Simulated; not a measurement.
# CuFe2B2, r2SCAN: a self-consistent calculation at fixed positions

Program: an electronic-structure code (development build), plane waves with its own PAW datasets. The cell is a known structure type with other elements put in, then strained and with its atoms displaced. It was generated, and needn't be a real material.

## Input

Lengths are in Å, energies in eV and positions fractional. Keys for the starting density, mixing and convergence are left out.

```yaml
crystal:
  lattice:
    - [-0.037284, 3.222406, -0.060709]
    - [3.223345, -0.037284, 0.126305]
    - [1.424226, 1.673697, -4.554366]
  atoms:
    - { symbol: Cu, position: [0.992243, 0.963374, 0.016918] }
    - { symbol: Fe, position: [0.754784, 0.23684, 0.492197] }
    - { symbol: Fe, position: [0.26929, 0.812303, 0.490908] }
    - { symbol: B, position: [0.396192, 0.340118, 0.242449] }
    - { symbol: B, position: [0.582572, 0.626762, 0.766755] }
kpoints:
  mp_grid: { grid: [6, 6, 4], shift: [0.0, 0.0, 0.5] }
magnetization:
  spin_polarized: false
scf:
  occupations: { method: fermi_dirac }
  lower_state_search: "off"
hamiltonian:
  pseudopotentials: { kind: paw }
  xc: r2scan
basis:
  ecutwfc: 500
```

## Result

- Free energy: -15912.9078 eV per cell, -3182.5816 eV per atom (its zero depends on the PAW datasets)
- Energy extrapolated to zero smearing: -15912.8257 eV per cell
- Valence electrons: 57
- k-points at the start of the run: 72
- Spin: not polarised

Electrons near each atom are the smooth valence density's integral over a sphere (radii in Å: Cu 1.40, Fe 1.40, B 1.15). The spheres may overlap, only waves up to 11 Å⁻¹ are summed, and the values aren't ionic charges.

| Atom | Electrons |
|---|---|
| Cu 1 | 18.57 |
| Fe 2 | 17.12 |
| Fe 3 | 17.21 |
| B 4 | 3.31 |
| B 5 | 3.00 |

Long-wave Fourier components of the smooth valence density, as its integral over the cell times exp(-iG·r), in electrons:

| h k l | d, Å | Re | Im |
|---|---|---|---|
| 0 0 1 | 4.575 | -10.4 | -3.25 |
| 0 1 0 | 3.108 | 18.1 | 2.32 |
| 1 0 1 | 3.072 | 13.9 | -0.92 |
| 1 0 0 | 3.005 | 11.2 | 0.62 |
| 0 1 1 | 2.965 | 6.88 | 2.16 |
| 0 1 -1 | 2.301 | 8.65 | 5.30 |
| 1 -1 0 | 2.300 | -4.79 | -3.84 |
| 0 0 2 | 2.287 | 29.5 | -0.54 |
| 1 0 2 | 2.254 | 12.8 | -2.03 |
| 1 1 1 | 2.252 | -4.04 | 5.57 |
| 1 0 -1 | 2.176 | 13.7 | 1.82 |
| 0 1 2 | 2.134 | 16.8 | 0.11 |
| 1 -1 1 | 2.123 | 28.3 | -1.09 |
| 1 1 0 | 2.043 | 27.1 | -0.55 |

This state isn't known to be the ground state.
